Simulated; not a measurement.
# Au4Br4, PBEsol with spin-orbit coupling: a self-consistent calculation at fixed positions

Program: an electronic-structure code (development build), plane waves with its own PAW datasets. The cell is a known structure type with other elements put in, at an estimated volume. It was generated, and needn't be a real material.

## Input

Lengths are in Å, energies in eV and positions fractional. Keys for the starting density, mixing and convergence are left out.

```yaml
crystal:
  lattice:
    - [4.041256, 0.0, 0.0]
    - [0.0, 4.041256, 0.0]
    - [0.0, 0.0, 12.755506]
  atoms:
    - { symbol: Au, position: [0.0, 0.0, 0.0] }
    - { symbol: Au, position: [0.5, 0.0, 0.5] }
    - { symbol: Au, position: [0.5, 0.5, 0.0] }
    - { symbol: Au, position: [0.0, 0.5, 0.5] }
    - { symbol: Br, position: [0.25, 0.25, 0.153] }
    - { symbol: Br, position: [0.25, 0.25, 0.653] }
    - { symbol: Br, position: [0.75, 0.75, 0.347] }
    - { symbol: Br, position: [0.75, 0.75, 0.847] }
kpoints:
  mp_grid: { grid: [5, 5, 2], shift: [0.5, 0.5, 0.5] }
magnetization:
  noncollinear: true
  spin_orbit: true
scf:
  occupations: { method: fermi_dirac }
hamiltonian:
  pseudopotentials: { kind: paw_fr }
  xc: pbesol
basis:
  ecutwfc: 420
```

## Result

- Free energy: -63122.8262 eV per cell, -7890.3533 eV per atom (its zero depends on the PAW datasets)
- Energy extrapolated to zero smearing: -63122.8261 eV per cell
- Valence electrons: 104
- k-points at the start of the run: 6
- Spin: spinor wavefunctions, with every site's spin moment under 0.01 μB

Electrons near each atom are the smooth valence density's integral over a sphere (radii in Å: Au 1.40, Br 1.40). The spheres may overlap, only waves up to 11 Å⁻¹ are summed, and the values aren't ionic charges.

| Atom | Electrons |
|---|---|
| Au 1 | 17.94 |
| Au 2 | 17.94 |
| Au 3 | 17.94 |
| Au 4 | 17.94 |
| Br 5 | 6.19 |
| Br 6 | 6.19 |
| Br 7 | 6.19 |
| Br 8 | 6.19 |

Long-wave Fourier components of the smooth valence density, as its integral over the cell times exp(-iG·r), in electrons:

| h k l | d, Å | Re | Im |
|---|---|---|---|
| 0 0 2 | 6.378 | 59.7 | 0.00 |
| 0 1 2 | 3.414 | -12.9 | 0.00 |
| 0 1 -2 | 3.414 | 12.9 | 0.00 |
| 1 0 2 | 3.414 | -12.9 | 0.00 |
| 1 0 -2 | 3.414 | 12.9 | 0.00 |
| 0 0 4 | 3.189 | 39.5 | 0.00 |
| 1 1 0 | 2.858 | -9.91 | 0.00 |
| 1 -1 0 | 2.858 | 9.91 | 0.00 |
| 1 1 1 | 2.788 | 43.5 | 0.00 |
| 1 1 -1 | 2.788 | 43.5 | 0.00 |
| 1 -1 1 | 2.788 | 43.5 | 0.00 |
| 1 -1 -1 | 2.788 | 43.5 | 0.00 |
| 1 1 2 | 2.608 | 2.85 | 0.00 |
| 1 1 -2 | 2.608 | 2.85 | 0.00 |

This state isn't known to be the ground state.
